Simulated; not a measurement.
# Li4Ge2Zr, PBE0: a self-consistent calculation at fixed positions

Program: an electronic-structure code (development build), plane waves with its own PAW datasets. The cell is strained, with displaced atoms. It was generated, and needn't be a real material.

## Input

Lengths are in Å, energies in eV and positions fractional. Keys for the starting density, mixing and convergence are left out.

```yaml
crystal:
  lattice:
    - [4.755088, -0.000832, -0.001632]
    - [-2.378264, 4.123399, 0.000734]
    - [-2.379879, 1.374623, 6.108651]
  atoms:
    - { symbol: Li, position: [0.788051, 0.207116, 0.368441] }
    - { symbol: Li, position: [0.218651, 0.775497, 0.640748] }
    - { symbol: Li, position: [0.923554, 0.07699, 0.778977] }
    - { symbol: Li, position: [0.100912, 0.949676, 0.22525] }
    - { symbol: Ge, position: [0.614921, 0.359071, 0.899703] }
    - { symbol: Ge, position: [0.361862, 0.624039, 0.108136] }
    - { symbol: Zr, position: [0.48239, 0.503496, 0.485355] }
kpoints:
  mp_grid: { grid: [3, 3, 2], shift: [0, 0, 0] }
magnetization:
  spin_polarized: false
scf:
  occupations: { method: methfessel_paxton, width: 0.1307 }
hamiltonian:
  pseudopotentials: { kind: paw }
  xc: pbe0
basis:
  ecutwfc: 420
```

## Result

The hybrid ran on the mesh above. Its free energy and density were then corrected to a 5×5×3 mesh, by adding the change that a PBE run showed between the two meshes.

- Free energy: -13594.6825 eV per cell, -1942.0975 eV per atom (its zero depends on the PAW datasets)
- Valence electrons: 52
- k-points at the start of the run: 10
- Spin: not polarised

Electrons near each atom are the smooth valence density's integral over a sphere (radii in Å: Li 1.40, Ge 1.40, Zr 1.40). The spheres may overlap, only waves up to 11 Å⁻¹ are summed, and the values aren't ionic charges.

| Atom | Electrons |
|---|---|
| Li 1 | 2.86 |
| Li 2 | 2.84 |
| Li 3 | 2.70 |
| Li 4 | 2.75 |
| Ge 5 | 12.81 |
| Ge 6 | 13.02 |
| Zr 7 | 10.24 |

Long-wave Fourier components of the smooth valence density, as its integral over the cell times exp(-iG·r), in electrons:

| h k l | d, Å | Re | Im |
|---|---|---|---|
| 0 0 1 | 6.108 | 7.49 | -1.34 |
| 0 1 0 | 4.022 | -17.9 | -0.88 |
| 1 -1 -1 | 4.020 | -17.2 | -0.90 |
| 1 0 0 | 4.018 | -18.8 | -2.36 |
| 0 1 1 | 3.760 | 4.07 | 0.18 |
| 1 0 -1 | 3.757 | 3.82 | -0.32 |
| 1 -1 0 | 3.757 | 4.64 | 1.28 |
| 0 1 -1 | 3.065 | -12.0 | -1.96 |
| 1 -1 -2 | 3.064 | -12.2 | -1.74 |
| 1 0 1 | 3.062 | -12.8 | 0.31 |
| 0 0 2 | 3.054 | 6.46 | 0.93 |
| 0 1 2 | 2.739 | 5.45 | -0.53 |
| 1 0 -2 | 2.739 | 5.13 | 1.76 |
| 1 -1 1 | 2.737 | 5.91 | -1.54 |

This state isn't known to be the ground state.
